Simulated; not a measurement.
# Ag4S2, a composed functional: a self-consistent calculation at fixed positions

Program: an electronic-structure code (development build), plane waves with its own PAW datasets. The cell is strained, with displaced atoms. It was generated, and needn't be a real material.

## Input

Lengths are in Å, energies in eV and positions fractional. Keys for the starting density, mixing and convergence are left out.

```yaml
crystal:
  lattice:
    - [4.25425, -0.033134, -0.098562]
    - [-0.054119, 7.135774, -0.25567]
    - [-1.60364, -0.28415, 7.850969]
  atoms:
    - { symbol: Ag, position: [0.557538, 0.000776, 0.506228] }
    - { symbol: Ag, position: [0.527546, 0.496516, 0.515134] }
    - { symbol: S, position: [0.219115, 0.236934, 0.247398] }
    - { symbol: S, position: [0.753884, 0.750608, 0.756371] }
    - { symbol: Ag, position: [0.828674, 0.384603, 0.87637] }
    - { symbol: Ag, position: [0.131511, 0.856958, 0.099835] }
kpoints:
  mp_grid: { grid: [3, 2, 1], shift: [0, 0, 0] }
magnetization:
  spin_polarized: false
scf:
  occupations: { method: gaussian, width: 0.0474 }
hamiltonian:
  pseudopotentials: { kind: paw }
  xc: { exchange: pbe, correlation: pbe, exx: { coeff: 0.269 } }
basis:
  ecutwfc: 420
```

## Result

The hybrid ran on the mesh above. Its free energy and density were then corrected to a 4×3×3 mesh, by adding the change that a PBE run showed between the two meshes.

- Free energy: -32174.9741 eV per cell, -5362.4957 eV per atom (its zero depends on the PAW datasets)
- Valence electrons: 88
- k-points at the start of the run: 4
- Spin: not polarised

Electrons near each atom are the smooth valence density's integral over a sphere (radii in Å: Ag 1.40, S 1.32). The spheres may overlap, only waves up to 11 Å⁻¹ are summed, and the values aren't ionic charges.

| Atom | Electrons |
|---|---|
| Ag 1 | 17.76 |
| Ag 2 | 17.83 |
| S 3 | 5.01 |
| S 4 | 5.10 |
| Ag 5 | 17.72 |
| Ag 6 | 17.73 |

Long-wave Fourier components of the smooth valence density, as its integral over the cell times exp(-iG·r), in electrons:

| h k l | d, Å | Re | Im |
|---|---|---|---|
| 0 0 1 | 7.796 | -8.11 | 4.38 |
| 0 1 0 | 7.120 | -1.72 | 1.63 |
| 0 1 -1 | 5.463 | -5.88 | 19.3 |
| 0 1 1 | 5.074 | 4.96 | -12.6 |
| 1 0 0 | 4.147 | -10.8 | 10.2 |
| 1 0 -1 | 4.057 | 65.6 | -3.72 |
| 0 0 2 | 3.898 | 26.3 | -3.07 |
| 1 -1 0 | 3.632 | -8.12 | -16.5 |
| 0 2 0 | 3.560 | 19.9 | 27.6 |
| 1 1 -1 | 3.538 | 3.50 | -6.51 |
| 1 1 0 | 3.537 | 11.5 | -10.6 |
| 0 1 -2 | 3.531 | -16.7 | 20.0 |
| 1 -1 -1 | 3.512 | -7.22 | -9.61 |
| 1 0 1 | 3.362 | 17.3 | -9.86 |

This state isn't known to be the ground state.
